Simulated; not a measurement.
# In4Au2Ca2Te, PBE: a self-consistent calculation at fixed positions

Program: an electronic-structure code (development build), plane waves with its own PAW datasets. The cell is a crystal's, with a point defect. It was generated, and needn't be a real material.

## Input

Lengths are in Å, energies in eV and positions fractional. Keys for the starting density, mixing and convergence are left out.

```yaml
crystal:
  lattice:
    - [4.832485, -0.041996, 0.004571]
    - [2.465696, -5.886636, 0.115781]
    - [-0.007609, 0.160442, -8.102963]
  atoms:
    - { symbol: In, position: [0.361178, 0.277196, 0.942565] }
    - { symbol: In, position: [0.631338, 0.725787, 0.442491] }
    - { symbol: In, position: [0.660809, 0.722027, 0.056694] }
    - { symbol: In, position: [0.363087, 0.279095, 0.544566] }
    - { symbol: Au, position: [0.811221, 0.42263, 0.742647] }
    - { symbol: Au, position: [0.199678, 0.57851, 0.242607] }
    - { symbol: Ca, position: [0.067922, 0.857226, 0.754121] }
    - { symbol: Ca, position: [0.930048, 0.145556, 0.256004] }
    - { symbol: Te, position: [0.588959, 0.797249, 0.703212] }
kpoints:
  mp_grid: { grid: [4, 3, 3], shift: [0.0, 0.0, 0.0] }
magnetization:
  spin_polarized: false
scf:
  occupations: { method: methfessel_paxton, width: 0.1091 }
  lower_state_search: "off"
hamiltonian:
  pseudopotentials: { kind: paw }
  xc: pbe
basis:
  ecutwfc: 420
```

## Result

- Free energy: -59299.2910 eV per cell, -6588.8101 eV per atom (its zero depends on the PAW datasets)
- Energy extrapolated to zero smearing: -59299.2903 eV per cell
- Valence electrons: 126
- k-points at the start of the run: 19
- Spin: not polarised

Electrons near each atom are the smooth valence density's integral over a sphere (radii in Å: In 1.40, Au 1.40, Ca 1.40, Te 1.40). The spheres may overlap, only waves up to 11 Å⁻¹ are summed, and the values aren't ionic charges.

| Atom | Electrons |
|---|---|
| In 1 | 11.38 |
| In 2 | 11.93 |
| In 3 | 11.43 |
| In 4 | 11.42 |
| Au 5 | 18.15 |
| Au 6 | 17.77 |
| Ca 7 | 8.89 |
| Ca 8 | 8.30 |
| Te 9 | 15.25 |

Long-wave Fourier components of the smooth valence density, as its integral over the cell times exp(-iG·r), in electrons:

| h k l | d, Å | Re | Im |
|---|---|---|---|
| 0 0 1 | 8.098 | -4.60 | 13.2 |
| 0 1 0 | 5.862 | -22.7 | 13.1 |
| 0 1 -1 | 4.839 | -5.81 | -6.02 |
| 0 1 1 | 4.662 | 3.39 | 1.58 |
| 1 1 0 | 4.495 | -18.2 | -7.25 |
| 1 0 0 | 4.441 | -11.6 | 6.68 |
| 0 0 2 | 4.049 | -23.1 | -6.98 |
| 1 1 -1 | 3.957 | -18.6 | 12.9 |
| 1 0 1 | 3.916 | -13.1 | -10.1 |
| 1 1 1 | 3.903 | 21.3 | -4.17 |
| 1 0 -1 | 3.872 | 21.3 | 5.94 |
| 0 1 -2 | 3.394 | 1.49 | -10.0 |
| 0 1 2 | 3.272 | 14.5 | -8.11 |
| 1 2 0 | 3.064 | 18.2 | -9.08 |

This state isn't known to be the ground state.
